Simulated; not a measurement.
# YbSe5As, PBE: a self-consistent calculation at fixed positions

Program: an electronic-structure code (development build), plane waves with its own PAW datasets. The cell is a crystal's, with a point defect. It was generated, and needn't be a real material.

## Input

Lengths are in Å, energies in eV and positions fractional. Keys for the starting density, mixing and convergence are left out.

```yaml
crystal:
  lattice:
    - [3.019207, 5.305361, 0.010421]
    - [-2.983075, 5.2845, 0.02139]
    - [-0.009002, 0.015073, 4.9975]
  atoms:
    - { symbol: Yb, position: [0.021677, 0.984407, 0.991602] }
    - { symbol: Se, position: [0.492497, 0.507744, 0.506365] }
    - { symbol: Se, position: [0.495674, 0.001145, 0.503822] }
    - { symbol: Se, position: [0.997317, 0.503654, 0.528693] }
    - { symbol: Se, position: [0.328054, 0.343082, 0.987777] }
    - { symbol: Se, position: [0.675893, 0.654555, 0.001629] }
    - { symbol: As, position: [0.125123, 0.770754, 0.494507] }
kpoints:
  mp_grid: { grid: [4, 4, 4], shift: [0.0, 0.0, 0.0] }
magnetization:
  spin_polarized: true
scf:
  occupations: { method: tetrahedron }
hamiltonian:
  pseudopotentials: { kind: paw }
  xc: pbe
basis:
  ecutwfc: 420
```

## Result

- Free energy: -45993.6937 eV per cell, -6570.5277 eV per atom (its zero depends on the PAW datasets)
- Valence electrons: 119
- k-points at the start of the run: 36
- Spin: collinear, with every site's spin moment under 0.01 μB

Electrons near each atom are the smooth valence density's integral over a sphere (radii in Å: Yb 1.40, Se 1.40, As 1.40). The spheres may overlap, only waves up to 11 Å⁻¹ are summed, and the values aren't ionic charges.

| Atom | Electrons |
|---|---|
| Yb 1 | 21.97 |
| Se 2 | 15.41 |
| Se 3 | 14.72 |
| Se 4 | 15.11 |
| Se 5 | 14.79 |
| Se 6 | 14.76 |
| As 7 | 15.10 |

Long-wave Fourier components of the smooth valence density, as its integral over the cell times exp(-iG·r), in electrons:

| h k l | d, Å | Re | Im |
|---|---|---|---|
| 1 1 0 | 5.295 | 3.64 | 6.98 |
| 1 0 0 | 5.237 | 2.88 | -12.6 |
| 0 1 0 | 5.206 | -7.07 | 15.6 |
| 0 0 1 | 4.997 | -5.71 | 4.84 |
| 1 1 1 | 3.645 | 8.73 | -8.99 |
| 1 1 -1 | 3.623 | 10.0 | -5.59 |
| 0 1 1 | 3.616 | 15.8 | -12.0 |
| 1 0 -1 | 3.616 | 10.3 | 4.65 |
| 1 0 1 | 3.615 | 11.8 | 7.95 |
| 0 1 -1 | 3.594 | 13.6 | -8.26 |
| 2 1 0 | 3.052 | 37.3 | -4.72 |
| 1 2 0 | 3.034 | 22.2 | 10.1 |
| 1 -1 0 | 3.001 | 20.5 | -12.2 |
| 2 2 0 | 2.647 | 36.8 | 8.23 |

This state isn't known to be the ground state.
